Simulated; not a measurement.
# In8Eu2, r2SCAN: a self-consistent calculation at fixed positions

Program: an electronic-structure code (development build), plane waves with its own PAW datasets. The cell is a slab in vacuum. It was generated, and needn't be a real material.

## Input

Lengths are in Å, energies in eV and positions fractional. Keys for the starting density, mixing and convergence are left out.

```yaml
crystal:
  lattice:
    - [9.766994, 0.0, 0.0]
    - [3.180417, 9.164326, 0.0]
    - [0.0, 0.0, 14.996013]
  atoms:
    - { symbol: In, position: [0.67388, 0.291153, 0.119789] }
    - { symbol: In, position: [0.341933, 0.134203, 0.066426] }
    - { symbol: In, position: [0.458524, 0.788541, 0.024026] }
    - { symbol: In, position: [0.545043, 0.617723, 0.17882] }
    - { symbol: In, position: [0.882131, 0.522896, 0.151764] }
    - { symbol: In, position: [0.057854, 0.903719, 0.057096] }
    - { symbol: Eu, position: [0.302982, 0.50356, 0.037129] }
    - { symbol: Eu, position: [0.695143, 0.959596, 0.142699] }
    - { symbol: In, position: [0.970207, 0.106001, 0.188834] }
    - { symbol: In, position: [0.000115, 0.745142, 0.191493] }
kpoints:
  mp_grid: { grid: [2, 2, 1], shift: [0.0, 0.0, 0.0] }
magnetization:
  spin_polarized: false
scf:
  occupations: { method: fermi_dirac, width: 0.0127 }
  lower_state_search: standard
hamiltonian:
  pseudopotentials: { kind: paw }
  xc: r2scan
basis:
  ecutwfc: 500
```

## Result

- Free energy: -62433.8453 eV per cell, -6243.3845 eV per atom (its zero depends on the PAW datasets)
- Energy extrapolated to zero smearing: -62433.8374 eV per cell
- Valence electrons: 138
- k-points at the start of the run: 4
- Spin: not polarised

Electrons near each atom are the smooth valence density's integral over a sphere (radii in Å: In 1.40, Eu 1.40). The spheres may overlap, only waves up to 11 Å⁻¹ are summed, and the values aren't ionic charges.

| Atom | Electrons |
|---|---|
| In 1 | 11.36 |
| In 2 | 11.28 |
| In 3 | 11.35 |
| In 4 | 11.36 |
| In 5 | 11.30 |
| In 6 | 11.43 |
| Eu 7 | 14.63 |
| Eu 8 | 14.68 |
| In 9 | 11.37 |
| In 10 | 11.48 |

Long-wave Fourier components of the smooth valence density, as its integral over the cell times exp(-iG·r), in electrons:

| h k l | d, Å | Re | Im |
|---|---|---|---|
| 0 0 1 | 14.996 | 93.5 | -82.2 |
| 1 0 0 | 9.227 | -1.50 | 6.98 |
| 0 1 0 | 9.164 | 5.63 | 16.7 |
| 1 1 0 | 7.931 | 15.0 | 8.00 |
| 1 0 1 | 7.859 | 10.4 | -15.8 |
| 1 0 -1 | 7.859 | -30.6 | 2.99 |
| 0 1 1 | 7.820 | 12.8 | 6.30 |
| 0 1 -1 | 7.820 | -4.31 | 13.5 |
| 0 0 2 | 7.498 | 10.5 | -89.4 |
| 1 1 1 | 7.011 | 14.0 | -2.13 |
| 1 1 -1 | 7.011 | 4.37 | 15.1 |
| 1 0 2 | 5.819 | -4.69 | -33.3 |
| 1 0 -2 | 5.819 | -39.0 | -30.0 |
| 0 1 2 | 5.803 | 5.44 | -5.62 |

This state isn't known to be the ground state.
